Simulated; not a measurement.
# Nd2Nb2O8, r2SCAN: a self-consistent calculation at fixed positions

Program: an electronic-structure code (development build), plane waves with its own PAW datasets. The cell is a known structure type with other elements put in, then strained and with its atoms displaced. It was generated, and needn't be a real material.

## Input

Lengths are in Å, energies in eV and positions fractional. Keys for the starting density, mixing and convergence are left out.

```yaml
crystal:
  lattice:
    - [-0.414383, 0.006847, 5.317126]
    - [5.56318, 0.028927, 0.009531]
    - [2.604288, 5.779584, 2.67313]
  atoms:
    - { symbol: Nd, position: [0.87466, 0.140609, 0.229336] }
    - { symbol: Nd, position: [0.089298, 0.872416, 0.763474] }
    - { symbol: Nb, position: [0.365489, 0.603133, 0.291649] }
    - { symbol: Nb, position: [0.648233, 0.389204, 0.713015] }
    - { symbol: O, position: [0.497035, 0.30042, 0.431241] }
    - { symbol: O, position: [0.071405, 0.792472, 0.436045] }
    - { symbol: O, position: [0.515931, 0.729622, 0.563424] }
    - { symbol: O, position: [0.932217, 0.230452, 0.546694] }
    - { symbol: O, position: [0.811615, 0.435173, 0.923619] }
    - { symbol: O, position: [0.308155, 0.130194, 0.904203] }
    - { symbol: O, position: [0.230031, 0.548947, 0.079061] }
    - { symbol: O, position: [0.694753, 0.871201, 0.076779] }
kpoints:
  mp_grid: { grid: [4, 4, 3], shift: [0.5, 0.0, 0.5] }
magnetization:
  spin_polarized: false
scf:
  occupations: { method: fermi_dirac, width: 0.0925 }
  lower_state_search: standard
hamiltonian:
  pseudopotentials: { kind: paw }
  xc: r2scan
basis:
  ecutwfc: 500
```

## Result

- Free energy: -28378.5237 eV per cell, -2364.8770 eV per atom (its zero depends on the PAW datasets)
- Energy extrapolated to zero smearing: -28378.1616 eV per cell
- Valence electrons: 102
- k-points at the start of the run: 24
- Spin: not polarised

Electrons near each atom are the smooth valence density's integral over a sphere (radii in Å: Nd 1.40, Nb 1.40, O 0.95). The spheres may overlap, only waves up to 11 Å⁻¹ are summed, and the values aren't ionic charges.

| Atom | Electrons |
|---|---|
| Nd 1 | 11.43 |
| Nd 2 | 11.41 |
| Nb 3 | 11.70 |
| Nb 4 | 11.46 |
| O 5 | 5.74 |
| O 6 | 5.67 |
| O 7 | 5.65 |
| O 8 | 5.71 |
| O 9 | 5.73 |
| O 10 | 5.73 |
| O 11 | 5.69 |
| O 12 | 5.76 |

Long-wave Fourier components of the smooth valence density, as its integral over the cell times exp(-iG·r), in electrons:

| h k l | d, Å | Re | Im |
|---|---|---|---|
| 0 0 1 | 5.761 | -4.03 | -0.15 |
| 0 1 1 | 5.019 | 4.63 | 0.78 |
| 0 1 0 | 4.977 | -4.73 | -1.31 |
| 1 0 1 | 4.835 | 0.83 | 2.27 |
| 1 0 0 | 4.822 | 1.36 | 2.22 |
| 1 -1 0 | 3.993 | 0.17 | 1.23 |
| 1 1 1 | 3.701 | -2.15 | -1.09 |
| 1 -1 -1 | 3.290 | -30.8 | 0.50 |
| 1 -1 1 | 3.274 | 27.7 | 1.51 |
| 0 1 2 | 3.174 | 1.88 | 0.42 |
| 0 1 -1 | 3.142 | -1.09 | -1.65 |
| 1 1 2 | 3.127 | -25.7 | -1.31 |
| 1 0 2 | 3.119 | 7.22 | 0.27 |
| 1 0 -1 | 3.109 | 6.12 | -1.36 |

This state isn't known to be the ground state.
